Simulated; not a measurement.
# O6Ti2Pt2, PBE +U: a self-consistent calculation at fixed positions

Program: an electronic-structure code (development build), plane waves with its own PAW datasets. The cell is a known structure type with other elements put in, at an estimated volume. It was generated, and needn't be a real material.

## Input

Lengths are in Å, energies in eV and positions fractional. Keys for the starting density, mixing and convergence are left out.

```yaml
crystal:
  lattice:
    - [2.561076, 4.435913, 0.0]
    - [-2.561076, 4.435913, 0.0]
    - [-2.561076, 1.478635, 4.318862]
  atoms:
    - { symbol: O, position: [0.665, 0.085, 0.75], spin: 0.6 }
    - { symbol: O, position: [0.25, 0.915, 0.75], spin: 0.6 }
    - { symbol: O, position: [0.835, 0.5, 0.75], spin: 0.6 }
    - { symbol: O, position: [0.75, 0.085, 0.25], spin: 0.6 }
    - { symbol: O, position: [0.335, 0.915, 0.25], spin: 0.6 }
    - { symbol: O, position: [0.165, 0.5, 0.25], spin: 0.6 }
    - { symbol: Ti, position: [0.0, 0.0, 0.0], spin: -3.09 }
    - { symbol: Ti, position: [0.5, 0.0, 0.5], spin: 3.09 }
    - { symbol: Pt, position: [0.25, 0.5, 0.75], spin: 0.6 }
    - { symbol: Pt, position: [0.75, 0.5, 0.25], spin: 0.6 }
kpoints:
  mp_grid: { grid: [4, 5, 4], shift: [0.5, 0.0, 0.0] }
magnetization:
  spin_polarized: true
  magnetic_field: 10.01
scf:
  occupations: { method: fermi_dirac }
  lower_state_search: "off"
hamiltonian:
  pseudopotentials: { kind: paw }
  xc: pbe
  hubbard:
    projectors: all-electron-ortho-atomic
    sites: [{ species: Ti, l: d, u_eff: 4.25 }]
basis:
  ecutwfc: 420
```

## Result

- Free energy: -33439.3477 eV per cell, -3343.9348 eV per atom (its zero depends on the PAW datasets)
- Valence electrons: 96
- Spin: collinear
- Total spin moment of the cell: about 1.4 μB

Electrons near each atom are the smooth valence density's integral over a sphere (radii in Å: O 0.95, Ti 1.40, Pt 1.40). The spheres may overlap, only waves up to 11 Å⁻¹ are summed, and the values aren't ionic charges. The spin moments are the program's own, from other spheres that don't overlap.

| Atom | Electrons | Spin moment, μB |
|---|---|---|
| O 1 | 5.80 | 0.07 |
| O 2 | 5.80 | 0.07 |
| O 3 | 5.79 | 0.07 |
| O 4 | 5.80 | 0.07 |
| O 5 | 5.80 | 0.07 |
| O 6 | 5.79 | 0.07 |
| Ti 7 | 12.71 | 0.00 |
| Ti 8 | 12.71 | 0.00 |
| Pt 9 | 16.86 | 0.35 |
| Pt 10 | 16.86 | 0.35 |

Long-wave Fourier components of the smooth valence density, as its integral over the cell times exp(-iG·r), in electrons:

| h k l | d, Å | Re | Im |
|---|---|---|---|
| 0 1 0 | 3.660 | -1.72 | 0.00 |
| 1 0 -1 | 3.660 | -1.72 | 0.00 |
| 1 1 1 | 3.660 | -1.72 | 0.00 |
| 0 1 2 | 2.616 | 25.6 | 0.00 |
| 1 0 1 | 2.616 | 25.6 | 0.00 |
| 1 1 -1 | 2.616 | 25.6 | 0.00 |
| 1 -1 -1 | 2.561 | 21.2 | 0.00 |
| 1 2 1 | 2.561 | 21.2 | 0.00 |
| 2 1 0 | 2.561 | 21.2 | 0.00 |
| 1 -1 0 | 2.203 | -13.0 | 0.00 |
| 1 -1 -2 | 2.203 | 13.0 | 0.00 |
| 1 2 0 | 2.203 | 13.0 | 0.00 |
| 1 2 2 | 2.203 | -13.0 | 0.00 |
| 2 1 1 | 2.203 | 13.0 | 0.00 |

This state isn't known to be the ground state.
